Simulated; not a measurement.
# Ir2O6Sr2, PBE: a self-consistent calculation at fixed positions

Program: an electronic-structure code (development build), plane waves with its own PAW datasets. The cell is a known structure type with other elements put in, at an estimated volume. It was generated, and needn't be a real material.

## Input

Lengths are in Å, energies in eV and positions fractional. Keys for the starting density, mixing and convergence are left out.

```yaml
crystal:
  lattice:
    - [4.021097, 0.0, 0.0]
    - [0.0, 4.021097, 0.0]
    - [0.0, 0.0, 8.04219399]
  atoms:
    - { symbol: Ir, position: [0.0, 0.0, 0.0], spin: 5.0 }
    - { symbol: Ir, position: [0.0, 0.0, 0.5], spin: 5.0 }
    - { symbol: O, position: [0.5, 0.0, 0.0] }
    - { symbol: O, position: [0.5, 0.0, 0.5] }
    - { symbol: O, position: [0.0, 0.5, 0.0] }
    - { symbol: O, position: [0.0, 0.5, 0.5] }
    - { symbol: O, position: [0.0, 0.0, 0.25] }
    - { symbol: O, position: [0.0, 0.0, 0.75] }
    - { symbol: Sr, position: [0.5, 0.5, 0.25] }
    - { symbol: Sr, position: [0.5, 0.5, 0.75] }
kpoints:
  mp_grid: { grid: [5, 5, 3], shift: [0.5, 0.5, 0.5] }
magnetization:
  spin_polarized: true
scf:
  occupations: { method: gaussian, width: 0.0132 }
hamiltonian:
  pseudopotentials: { kind: paw }
  xc: pbe
basis:
  ecutwfc: 420
```

## Result

- Free energy: -34363.5372 eV per cell, -3436.3537 eV per atom (its zero depends on the PAW datasets)
- Energy extrapolated to zero smearing: -34363.5370 eV per cell
- Valence electrons: 90
- k-points at the start of the run: 12
- Spin: collinear
- Total spin moment of the cell: about -0.4 μB

Electrons near each atom are the smooth valence density's integral over a sphere (radii in Å: Ir 1.40, O 0.95, Sr 1.40). The spheres may overlap, only waves up to 11 Å⁻¹ are summed, and the values aren't ionic charges. The spin moments are the program's own, from other spheres that don't overlap.

| Atom | Electrons | Spin moment, μB |
|---|---|---|
| Ir 1 | 16.36 | -0.08 |
| Ir 2 | 16.36 | -0.08 |
| O 3 | 5.71 | -0.02 |
| O 4 | 5.71 | -0.02 |
| O 5 | 5.71 | -0.02 |
| O 6 | 5.71 | -0.02 |
| O 7 | 5.71 | -0.01 |
| O 8 | 5.71 | -0.01 |
| Sr 9 | 8.01 | 0.00 |
| Sr 10 | 8.01 | 0.00 |

Long-wave Fourier components of the smooth valence density, as the integral over the cell of the density times exp(-iG·r), in electrons:

| h k l | d, Å | Re | Im |
|---|---|---|---|
| 0 1 0 | 4.021 | 22.3 | 0.00 |
| 1 0 0 | 4.021 | 22.3 | 0.00 |
| 0 0 2 | 4.021 | 22.3 | 0.00 |
| 1 1 0 | 2.843 | 18.4 | 0.00 |
| 1 -1 0 | 2.843 | 18.4 | 0.00 |
| 0 1 2 | 2.843 | 18.4 | 0.00 |
| 0 1 -2 | 2.843 | 18.4 | 0.00 |
| 1 0 2 | 2.843 | 18.4 | 0.00 |
| 1 0 -2 | 2.843 | 18.4 | 0.00 |
| 1 1 2 | 2.322 | -13.5 | 0.00 |
| 1 1 -2 | 2.322 | -13.5 | 0.00 |
| 1 -1 2 | 2.322 | -13.5 | 0.00 |
| 1 -1 -2 | 2.322 | -13.5 | 0.00 |
| 0 2 0 | 2.010 | 34.2 | 0.00 |

This state isn't known to be the ground state.
